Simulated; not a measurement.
# SiTi6B, a composed functional: a self-consistent calculation at fixed positions

Program: an electronic-structure code (development build), plane waves with its own PAW datasets. The cell is a crystal's, with a point defect. It was generated, and needn't be a real material.

## Input

Lengths are in Å, energies in eV and positions fractional. Keys for the starting density, mixing and convergence are left out.

```yaml
crystal:
  lattice:
    - [3.282745, 5.823604, 0.107405]
    - [-3.344006, 5.858973, 0.002712]
    - [0.051376, 0.031199, 3.296692]
  atoms:
    - { symbol: Si, position: [0.339076, 0.328959, 0.503851] }
    - { symbol: Ti, position: [0.607232, 0.392392, 0.008156] }
    - { symbol: Ti, position: [0.411718, 0.992081, 0.981519] }
    - { symbol: Ti, position: [0.010187, 0.594082, 0.974456] }
    - { symbol: Ti, position: [0.244775, 0.755105, 0.476038] }
    - { symbol: Ti, position: [0.762757, 0.984386, 0.486774] }
    - { symbol: Ti, position: [0.006105, 0.240671, 0.501741] }
    - { symbol: B, position: [0.998082, 0.994449, 0.985537] }
kpoints:
  mp_grid: { grid: [2, 2, 4], shift: [0, 0, 0] }
magnetization:
  spin_polarized: false
scf:
  occupations: { method: cold, width: 0.2175 }
hamiltonian:
  pseudopotentials: { kind: paw }
  xc:
    exchange: pbe
    correlation: pbe
    exx: { coeff: 0.336, omega: 0.27 }
basis:
  ecutwfc: 420
```

## Result

The hybrid ran on the mesh above. Its free energy and density were then corrected to a 3×3×6 mesh, by adding the change that a PBE run showed between the two meshes.

- Free energy: -15787.5380 eV per cell, -1973.4422 eV per atom (its zero depends on the PAW datasets)
- Valence electrons: 79
- k-points at the start of the run: 12
- Spin: not polarised

Electrons near each atom are the smooth valence density's integral over a sphere (radii in Å: Si 1.40, Ti 1.40, B 1.15). The spheres may overlap, only waves up to 11 Å⁻¹ are summed, and the values aren't ionic charges.

| Atom | Electrons |
|---|---|
| Si 1 | 3.82 |
| Ti 2 | 10.81 |
| Ti 3 | 10.81 |
| Ti 4 | 10.87 |
| Ti 5 | 11.05 |
| Ti 6 | 11.06 |
| Ti 7 | 10.99 |
| B 8 | 2.92 |

Long-wave Fourier components of the smooth valence density, as its integral over the cell times exp(-iG·r), in electrons:

| h k l | d, Å | Re | Im |
|---|---|---|---|
| 1 1 0 | 5.840 | 5.09 | 3.18 |
| 0 1 0 | 5.789 | 6.05 | -1.69 |
| 1 0 0 | 5.735 | 5.92 | -2.53 |
| 1 2 0 | 3.373 | -15.2 | -1.95 |
| 2 1 0 | 3.341 | -13.5 | 2.04 |
| 1 -1 0 | 3.312 | -14.4 | -0.47 |
| 0 0 1 | 3.295 | 0.27 | 0.23 |
| 2 2 0 | 2.920 | 5.02 | -1.37 |
| 1 0 1 | 2.903 | -10.2 | 2.21 |
| 0 2 0 | 2.895 | 4.73 | 2.90 |
| 1 1 1 | 2.894 | -8.96 | -3.38 |
| 0 1 -1 | 2.886 | -10.4 | 0.48 |
| 2 0 0 | 2.867 | 5.39 | -0.50 |
| 1 1 -1 | 2.847 | -9.68 | 2.35 |

This state isn't known to be the ground state.
